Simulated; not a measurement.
# Sn2S4, PBE: a self-consistent calculation at fixed positions

Program: an electronic-structure code (development build), plane waves with its own PAW datasets. The cell is strained, with displaced atoms. It was generated, and needn't be a real material.

## Input

Lengths are in Å, energies in eV and positions fractional. Keys for the starting density, mixing and convergence are left out.

```yaml
crystal:
  lattice:
    - [5.313931, 3.047168, 0.094804]
    - [-1.91153, 3.290035, -0.034256]
    - [0.097302, -0.003466, 5.226757]
  atoms:
    - { symbol: Sn, position: [0.021523, 0.034675, 0.005602] }
    - { symbol: Sn, position: [0.503475, 0.482921, 0.004238] }
    - { symbol: S, position: [0.335547, 0.009027, 0.74117] }
    - { symbol: S, position: [0.830969, 0.482518, 0.74244] }
    - { symbol: S, position: [0.166011, 0.477725, 0.258618] }
    - { symbol: S, position: [0.670858, 0.002018, 0.268643] }
kpoints:
  mp_grid: { grid: [3, 5, 4], shift: [0.0, 0.5, 0.0] }
magnetization:
  spin_polarized: false
scf:
  occupations: { method: fermi_dirac }
  lower_state_search: "off"
hamiltonian:
  pseudopotentials: { kind: paw }
  xc: pbe
basis:
  ecutwfc: 420
```

## Result

- Free energy: -15657.6132 eV per cell, -2609.6022 eV per atom (its zero depends on the PAW datasets)
- Energy extrapolated to zero smearing: -15657.6125 eV per cell
- Valence electrons: 52
- k-points at the start of the run: 31
- Spin: not polarised

Electrons near each atom are the smooth valence density's integral over a sphere (radii in Å: Sn 1.40, S 1.32). The spheres may overlap, only waves up to 11 Å⁻¹ are summed, and the values aren't ionic charges.

| Atom | Electrons |
|---|---|
| Sn 1 | 12.48 |
| Sn 2 | 12.41 |
| S 3 | 5.45 |
| S 4 | 5.39 |
| S 5 | 5.49 |
| S 6 | 5.36 |

Long-wave Fourier components of the smooth valence density, as its integral over the cell times exp(-iG·r), in electrons:

| h k l | d, Å | Re | Im |
|---|---|---|---|
| 1 0 0 | 6.123 | -0.10 | -1.15 |
| 0 0 1 | 5.224 | 21.2 | -0.65 |
| 1 0 1 | 4.037 | -0.02 | -1.58 |
| 1 0 -1 | 3.914 | 0.10 | -1.04 |
| 0 1 0 | 3.804 | -0.12 | -4.28 |
| 1 -1 0 | 3.239 | 11.4 | -0.11 |
| 1 1 0 | 3.224 | 10.5 | -2.45 |
| 0 1 -1 | 3.103 | -0.30 | -2.60 |
| 2 0 0 | 3.062 | 10.5 | -2.49 |
| 0 1 1 | 3.048 | -0.40 | -2.65 |
| 1 -1 1 | 2.794 | 23.5 | -1.39 |
| 1 1 1 | 2.744 | 22.3 | -2.20 |
| 1 1 -1 | 2.743 | 7.05 | -1.97 |
| 1 -1 -1 | 2.714 | 7.22 | 0.38 |

This state isn't known to be the ground state.
